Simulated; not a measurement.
# Se6NaBiCs2, r2SCAN: a self-consistent calculation at fixed positions

Program: an electronic-structure code (development build), plane waves with its own PAW datasets. The cell is a known structure type with other elements put in, at an estimated volume. It was generated, and needn't be a real material.

## Input

Lengths are in Å, energies in eV and positions fractional. Keys for the starting density, mixing and convergence are left out.

```yaml
crystal:
  lattice:
    - [0.0, 5.178943, 5.178943]
    - [5.178943, 0.0, 5.178943]
    - [5.178943, 5.178943, 0.0]
  atoms:
    - { symbol: Se, position: [0.76, 0.24, 0.24] }
    - { symbol: Se, position: [0.24, 0.76, 0.24] }
    - { symbol: Se, position: [0.24, 0.76, 0.76] }
    - { symbol: Se, position: [0.76, 0.24, 0.76] }
    - { symbol: Se, position: [0.24, 0.24, 0.76] }
    - { symbol: Se, position: [0.76, 0.76, 0.24] }
    - { symbol: Na, position: [0.5, 0.5, 0.5] }
    - { symbol: Bi, position: [0.0, 0.0, 0.0] }
    - { symbol: Cs, position: [0.25, 0.25, 0.25] }
    - { symbol: Cs, position: [0.75, 0.75, 0.75] }
kpoints:
  mp_grid: { grid: [3, 3, 3], shift: [0.0, 0.0, 0.0] }
magnetization:
  spin_polarized: false
scf:
  occupations: { method: fermi_dirac }
  lower_state_search: "off"
hamiltonian:
  pseudopotentials: { kind: paw }
  xc: r2scan
total_charge: -1
basis:
  ecutwfc: 500
```

## Result

- Free energy: -58134.8350 eV per cell, -5813.4835 eV per atom (its zero depends on the PAW datasets)
- Energy extrapolated to zero smearing: -58134.7456 eV per cell
- Valence electrons: 139
- k-points at the start of the run: 4
- Spin: not polarised

Electrons near each atom are the smooth valence density's integral over a sphere (radii in Å: Se 1.40, Na 1.40, Bi 1.40, Cs 1.40). The spheres may overlap, only waves up to 11 Å⁻¹ are summed, and the values aren't ionic charges.

| Atom | Electrons |
|---|---|
| Se 1 | 15.07 |
| Se 2 | 15.07 |
| Se 3 | 15.07 |
| Se 4 | 15.07 |
| Se 5 | 15.07 |
| Se 6 | 15.07 |
| Na 7 | 8.56 |
| Bi 8 | 13.30 |
| Cs 9 | 6.71 |
| Cs 10 | 6.71 |

Long-wave Fourier components of the smooth valence density, as its integral over the cell times exp(-iG·r), in electrons:

| h k l | d, Å | Re | Im |
|---|---|---|---|
| 0 0 1 | 5.980 | 9.64 | 0.00 |
| 0 1 0 | 5.980 | 9.64 | 0.00 |
| 1 0 0 | 5.980 | 9.64 | 0.00 |
| 1 1 1 | 5.980 | 9.64 | 0.00 |
| 0 1 1 | 5.179 | 35.4 | 0.00 |
| 1 0 1 | 5.179 | 35.4 | 0.00 |
| 1 1 0 | 5.179 | 35.4 | 0.00 |
| 1 2 1 | 3.662 | 0.66 | 0.00 |
| 2 1 1 | 3.662 | 0.66 | 0.00 |
| 0 1 -1 | 3.662 | 0.66 | 0.00 |
| 1 0 -1 | 3.662 | 0.66 | 0.00 |
| 1 1 2 | 3.662 | 0.66 | 0.00 |
| 1 -1 0 | 3.662 | 0.66 | 0.00 |
| 0 1 2 | 3.123 | 0.04 | 0.00 |

This state isn't known to be the ground state.
